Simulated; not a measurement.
# Al2HgSe4, PBE: a self-consistent calculation at fixed positions

Program: an electronic-structure code (development build), plane waves with its own PAW datasets. The cell matches entry 1537368 of the Crystallography Open Database, at 0.997 times its volume per atom.

## Input

Lengths are in Å, energies in eV and positions fractional. Keys for the starting density, mixing and convergence are left out.

```yaml
crystal:
  lattice:
    - [0.0, 5.701323, 0.0]
    - [5.701323, 0.0, 0.0]
    - [2.850661, 2.850661, -5.363718]
  atoms:
    - { symbol: Al, position: [0.75, 0.25, 0.5] }
    - { symbol: Hg, position: [0.0, 0.0, 0.0] }
    - { symbol: Se, position: [0.403, 0.413, 0.724] }
    - { symbol: Se, position: [0.587, 0.127, 0.276] }
    - { symbol: Se, position: [0.873, 0.863, 0.724] }
    - { symbol: Se, position: [0.137, 0.597, 0.276] }
    - { symbol: Al, position: [0.5, 0.5, 0.0] }
kpoints:
  mp_grid: { grid: [4, 4, 4], shift: [0.0, 0.0, 0.5] }
magnetization:
  spin_polarized: false
scf:
  occupations: { method: fermi_dirac }
  lower_state_search: "off"
hamiltonian:
  pseudopotentials: { kind: paw }
  xc: pbe
basis:
  ecutwfc: 420
```

## Result

- Free energy: -36769.4841 eV per cell, -5252.7834 eV per atom (its zero depends on the PAW datasets)
- Energy extrapolated to zero smearing: -36769.4841 eV per cell
- Valence electrons: 90
- k-points at the start of the run: 12
- Spin: not polarised

Electrons near each atom are the smooth valence density's integral over a sphere (radii in Å: Al 1.40, Hg 1.40, Se 1.40). The spheres may overlap, only waves up to 11 Å⁻¹ are summed, and the values aren't ionic charges.

| Atom | Electrons |
|---|---|
| Al 1 | 2.30 |
| Hg 2 | 18.64 |
| Se 3 | 15.19 |
| Se 4 | 15.19 |
| Se 5 | 15.19 |
| Se 6 | 15.19 |
| Al 7 | 2.36 |

Long-wave Fourier components of the smooth valence density, as its integral over the cell times exp(-iG·r), in electrons:

| h k l | d, Å | Re | Im |
|---|---|---|---|
| 0 0 1 | 5.364 | 7.84 | 0.00 |
| 0 1 0 | 5.035 | 10.6 | -0.23 |
| 0 1 1 | 5.035 | 10.6 | 0.23 |
| 1 0 0 | 5.035 | 10.6 | 0.23 |
| 1 0 1 | 5.035 | 10.6 | -0.23 |
| 1 1 1 | 4.031 | 15.8 | 0.00 |
| 1 -1 0 | 4.031 | 15.8 | 0.00 |
| 1 1 0 | 3.223 | 14.3 | 44.3 |
| 1 1 2 | 3.223 | 14.3 | -44.3 |
| 1 -1 1 | 3.223 | 14.3 | 44.3 |
| 1 -1 -1 | 3.223 | 14.3 | -44.3 |
| 0 1 2 | 3.029 | 16.8 | -1.05 |
| 0 1 -1 | 3.029 | 16.8 | 1.05 |
| 1 0 2 | 3.029 | 16.8 | 1.05 |

This state isn't known to be the ground state.
